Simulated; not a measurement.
# Ta2S4In2, a composed functional: a self-consistent calculation at fixed positions

Program: an electronic-structure code (development build), plane waves with its own PAW datasets. The cell is a slab in vacuum. It was generated, and needn't be a real material.

## Input

Lengths are in Å, energies in eV and positions fractional. Keys for the starting density, mixing and convergence are left out.

```yaml
crystal:
  lattice:
    - [17.729253, 0.0, 0.0]
    - [-0.044229, -3.344877, 0.0]
    - [0.0, 0.0, 10.296723]
  atoms:
    - { symbol: Ta, position: [0.230488, 0.43203, 0.041516] }
    - { symbol: Ta, position: [0.749118, 0.938231, 0.142319] }
    - { symbol: S, position: [0.142932, 0.311445, 0.262039] }
    - { symbol: S, position: [0.670217, 0.335868, 0.267499] }
    - { symbol: S, position: [0.323649, 0.403955, 0.229756] }
    - { symbol: S, position: [0.83066, 0.39961, 0.223856] }
    - { symbol: In, position: [0.990656, 0.38005, 0.266759] }
    - { symbol: In, position: [0.507339, 0.419497, 0.240115] }
kpoints:
  mp_grid: { grid: [1, 5, 1], shift: [0.5, 0.5, 0.0] }
magnetization:
  spin_polarized: false
scf:
  occupations: { method: fermi_dirac, width: 0.0289 }
  lower_state_search: "off"
hamiltonian:
  pseudopotentials: { kind: paw }
  xc: { exchange: pbe, correlation: pbe }
basis:
  ecutwfc: 420
```

## Result

- Free energy: -34662.9785 eV per cell, -4332.8723 eV per atom (its zero depends on the PAW datasets)
- Energy extrapolated to zero smearing: -34662.9628 eV per cell
- Valence electrons: 76
- k-points at the start of the run: 3
- Spin: not polarised

Electrons near each atom are the smooth valence density's integral over a sphere (radii in Å: Ta 1.40, S 1.32, In 1.40). The spheres may overlap, only waves up to 11 Å⁻¹ are summed, and the values aren't ionic charges.

| Atom | Electrons |
|---|---|
| Ta 1 | 10.65 |
| Ta 2 | 11.21 |
| S 3 | 5.02 |
| S 4 | 5.33 |
| S 5 | 5.03 |
| S 6 | 5.48 |
| In 7 | 11.28 |
| In 8 | 11.24 |

Long-wave Fourier components of the smooth valence density, as its integral over the cell times exp(-iG·r), in electrons:

| h k l | d, Å | Re | Im |
|---|---|---|---|
| 1 0 0 | 17.728 | 2.53 | 1.83 |
| 0 0 1 | 10.297 | 19.2 | -59.4 |
| 1 0 1 | 8.904 | 7.16 | -5.25 |
| 1 0 -1 | 8.904 | -8.22 | -2.70 |
| 2 0 0 | 8.864 | -10.0 | -3.62 |
| 2 0 1 | 6.718 | -19.5 | -2.09 |
| 2 0 -1 | 6.718 | -16.6 | 0.70 |
| 3 0 0 | 5.909 | -3.21 | 0.86 |
| 0 0 2 | 5.148 | -32.2 | -14.8 |
| 3 0 1 | 5.125 | -9.15 | 3.33 |
| 3 0 -1 | 5.125 | -1.57 | 2.35 |
| 1 0 2 | 4.944 | 4.81 | -9.08 |
| 1 0 -2 | 4.944 | -4.02 | -14.4 |
| 2 0 2 | 4.452 | -15.5 | 13.7 |

This state isn't known to be the ground state.
